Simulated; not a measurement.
# Nb2H4, r2SCAN: a self-consistent calculation at fixed positions

Program: an electronic-structure code (development build), plane waves with its own PAW datasets. The cell is strained, with displaced atoms. It was generated, and needn't be a real material.

## Input

Lengths are in Å, energies in eV and positions fractional. Keys for the starting density, mixing and convergence are left out.

```yaml
crystal:
  lattice:
    - [-2.276585, 4.580448, 2.341991]
    - [2.286514, 0.0445, 2.262921]
    - [2.376789, 2.363214, -0.045775]
  atoms:
    - { symbol: Nb, position: [0.003902, 0.968724, 0.988761] }
    - { symbol: Nb, position: [0.529043, 0.574259, 0.934906] }
    - { symbol: H, position: [0.144469, 0.423197, 0.260044] }
    - { symbol: H, position: [0.604147, 0.846434, 0.264261] }
    - { symbol: H, position: [0.359024, 0.055684, 0.786256] }
    - { symbol: H, position: [0.87143, 0.628883, 0.697576] }
kpoints:
  mp_grid: { grid: [4, 7, 7], shift: [0.5, 0.0, 0.5] }
magnetization:
  spin_polarized: false
scf:
  occupations: { method: fermi_dirac, width: 0.1463 }
  lower_state_search: "off"
hamiltonian:
  pseudopotentials: { kind: paw }
  xc: r2scan
basis:
  ecutwfc: 500
```

## Result

- Free energy: -9191.8615 eV per cell, -1531.9769 eV per atom (its zero depends on the PAW datasets)
- Energy extrapolated to zero smearing: -9191.7830 eV per cell
- Valence electrons: 30
- k-points at the start of the run: 98
- Spin: not polarised

Electrons near each atom are the smooth valence density's integral over a sphere (radii in Å: Nb 1.40, H 0.66). The spheres may overlap, only waves up to 11 Å⁻¹ are summed, and the values aren't ionic charges.

| Atom | Electrons |
|---|---|
| Nb 1 | 11.41 |
| Nb 2 | 11.53 |
| H 3 | 0.75 |
| H 4 | 0.77 |
| H 5 | 0.77 |
| H 6 | 0.77 |

Long-wave Fourier components of the smooth valence density, as its integral over the cell times exp(-iG·r), in electrons:

| h k l | d, Å | Re | Im |
|---|---|---|---|
| 1 0 0 | 5.336 | 0.06 | 1.45 |
| 1 0 1 | 2.834 | -0.13 | -1.31 |
| 0 1 1 | 2.805 | 0.07 | 2.22 |
| 0 1 0 | 2.747 | 0.49 | 4.50 |
| 0 0 1 | 2.746 | 11.5 | 2.83 |
| 1 1 1 | 2.675 | 11.9 | -0.03 |
| 2 0 0 | 2.668 | 11.1 | -2.37 |
| 1 -1 0 | 2.608 | 10.6 | 0.37 |
| 1 -1 -1 | 2.326 | 7.26 | -1.95 |
| 2 0 1 | 2.314 | 7.44 | 0.19 |
| 1 1 0 | 2.304 | 6.45 | -2.32 |
| 1 0 -1 | 2.178 | 0.57 | 1.68 |
| 2 1 1 | 2.120 | 0.53 | 2.15 |
| 2 -1 0 | 2.077 | 0.03 | -1.18 |

This state isn't known to be the ground state.
